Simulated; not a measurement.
# In2Sb4S8Br2, a composed functional: a self-consistent calculation at fixed positions

Program: an electronic-structure code (development build), plane waves with its own PAW datasets. The cell is a slab in vacuum. It was generated, and needn't be a real material.

## Input

Lengths are in Å, energies in eV and positions fractional. Keys for the starting density, mixing and convergence are left out.

```yaml
crystal:
  lattice:
    - [4.016724, 0.0, 0.0]
    - [1.872932, -11.235258, 0.0]
    - [0.0, 0.0, 24.9900163]
  atoms:
    - { symbol: In, position: [0.181453, 0.276015, 0.5142899] }
    - { symbol: In, position: [0.566777, 0.476961, 0.42906514] }
    - { symbol: Sb, position: [0.856348, 0.957551, 0.58789246] }
    - { symbol: Sb, position: [0.93649, 0.726331, 0.34013583] }
    - { symbol: Sb, position: [0.312794, 0.053383, 0.34034366] }
    - { symbol: Sb, position: [0.528011, 0.660363, 0.58669389] }
    - { symbol: S, position: [0.150894, 0.473063, 0.49792555] }
    - { symbol: S, position: [0.732922, 0.237209, 0.44390747] }
    - { symbol: S, position: [0.464962, 0.800742, 0.65986417] }
    - { symbol: S, position: [0.030088, 0.550779, 0.65907293] }
    - { symbol: S, position: [0.369076, 0.001372, 0.51769366] }
    - { symbol: S, position: [0.423421, 0.683175, 0.42449228] }
    - { symbol: S, position: [0.94192, 0.77516, 0.53397715] }
    - { symbol: S, position: [0.89607, 0.956067, 0.4120879] }
    - { symbol: Br, position: [0.786826, 0.270582, 0.59380294] }
    - { symbol: Br, position: [0.062483, 0.434986, 0.34403157] }
kpoints:
  mp_grid: { grid: [5, 2, 1], shift: [0.0, 0.5, 0.0] }
magnetization:
  spin_polarized: false
scf:
  occupations: { method: fermi_dirac }
  lower_state_search: "off"
hamiltonian:
  pseudopotentials: { kind: paw }
  xc: { exchange: r2scan, correlation: pbe }
efield:
  axis: 3
  dipole_correction: true
basis:
  ecutwfc: 500
```

## Result

- Free energy: -50048.9225 eV per cell, -3128.0577 eV per atom (its zero depends on the PAW datasets)
- Energy extrapolated to zero smearing: -50048.7708 eV per cell
- Valence electrons: 148
- k-points at the start of the run: 5
- Spin: not polarised

Electrons near each atom are the smooth valence density's integral over a sphere (radii in Å: In 1.40, Sb 1.40, S 1.32, Br 1.40). The spheres may overlap, only waves up to 11 Å⁻¹ are summed, and the values aren't ionic charges.

| Atom | Electrons |
|---|---|
| In 1 | 11.42 |
| In 2 | 11.42 |
| Sb 3 | 12.81 |
| Sb 4 | 12.61 |
| Sb 5 | 12.70 |
| Sb 6 | 12.83 |
| S 7 | 5.51 |
| S 8 | 5.23 |
| S 9 | 5.15 |
| S 10 | 4.91 |
| S 11 | 5.15 |
| S 12 | 5.20 |
| S 13 | 5.29 |
| S 14 | 4.92 |
| Br 15 | 6.12 |
| Br 16 | 6.06 |

Long-wave Fourier components of the smooth valence density, as its integral over the cell times exp(-iG·r), in electrons:

| h k l | d, Å | Re | Im |
|---|---|---|---|
| 0 0 1 | 24.990 | -115 | -11.8 |
| 0 0 2 | 12.495 | 43.1 | 7.63 |
| 0 1 0 | 11.235 | -2.78 | 14.8 |
| 0 1 1 | 10.247 | -0.73 | -7.51 |
| 0 1 -1 | 10.247 | 8.34 | -5.89 |
| 0 1 2 | 8.354 | 1.94 | -14.6 |
| 0 1 -2 | 8.354 | -13.6 | -6.35 |
| 0 0 3 | 8.330 | 15.2 | 10.8 |
| 0 1 3 | 6.691 | -2.39 | 36.0 |
| 0 1 -3 | 6.691 | 15.8 | 8.85 |
| 0 0 4 | 6.247 | -28.9 | -25.9 |
| 0 2 0 | 5.618 | 2.64 | -2.90 |
| 0 2 1 | 5.481 | -5.37 | -6.79 |
| 0 2 -1 | 5.481 | 2.98 | 5.74 |

This state isn't known to be the ground state.
